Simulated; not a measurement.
# CdTlSe2, PBE0: a self-consistent calculation at fixed positions

Program: an electronic-structure code (development build), plane waves with its own PAW datasets. The cell is a known structure type with other elements put in, at an estimated volume. It was generated, and needn't be a real material.

## Input

Lengths are in Å, energies in eV and positions fractional. Keys for the starting density, mixing and convergence are left out.

```yaml
crystal:
  lattice:
    - [1.879872, 3.256031, 0.0]
    - [-1.879872, 3.256031, 0.0]
    - [0.0, 0.0, 7.024377]
  atoms:
    - { symbol: Cd, position: [0.0, 0.0, 0.0] }
    - { symbol: Tl, position: [0.0, 0.0, 0.5] }
    - { symbol: Se, position: [0.3333, 0.3334, 0.245] }
    - { symbol: Se, position: [0.6667, 0.6666, 0.755] }
kpoints:
  mp_grid: { grid: [3, 3, 2], shift: [0, 0, 0] }
magnetization:
  spin_polarized: false
scf:
  occupations: { method: fermi_dirac, width: 0.0172 }
hamiltonian:
  pseudopotentials: { kind: paw }
  xc: pbe0
basis:
  ecutwfc: 420
```

## Result

The hybrid ran on the mesh above. Its free energy and density were then corrected to a 6×6×3 mesh, by adding the change that a PBE run showed between the two meshes.

- Free energy: -30643.8248 eV per cell, -7660.9562 eV per atom (its zero depends on the PAW datasets)
- Valence electrons: 65
- k-points at the start of the run: 8
- Spin: not polarised

Electrons near each atom are the smooth valence density's integral over a sphere (radii in Å: Cd 1.40, Tl 1.40, Se 1.40). The spheres may overlap, only waves up to 11 Å⁻¹ are summed, and the values aren't ionic charges.

| Atom | Electrons |
|---|---|
| Cd 1 | 18.70 |
| Tl 2 | 11.33 |
| Se 3 | 15.11 |
| Se 4 | 15.11 |

Long-wave Fourier components of the smooth valence density, as its integral over the cell times exp(-iG·r), in electrons:

| h k l | d, Å | Re | Im |
|---|---|---|---|
| 0 0 1 | 7.024 | 7.94 | 0.00 |
| 0 0 2 | 3.512 | -1.21 | 0.00 |
| 0 1 0 | 3.256 | 10.2 | 0.00 |
| 1 0 0 | 3.256 | 10.2 | 0.00 |
| 1 1 0 | 3.256 | 10.2 | 0.00 |
| 0 1 1 | 2.954 | -12.5 | 0.00 |
| 0 1 -1 | 2.954 | 24.8 | 0.00 |
| 1 0 1 | 2.954 | -12.5 | 0.00 |
| 1 0 -1 | 2.954 | 24.8 | 0.00 |
| 1 1 1 | 2.954 | 24.8 | 0.00 |
| 1 1 -1 | 2.954 | -12.5 | 0.00 |
| 0 1 2 | 2.388 | 24.6 | 0.00 |
| 0 1 -2 | 2.388 | 26.6 | 0.00 |
| 1 0 2 | 2.388 | 24.6 | 0.00 |

This state isn't known to be the ground state.
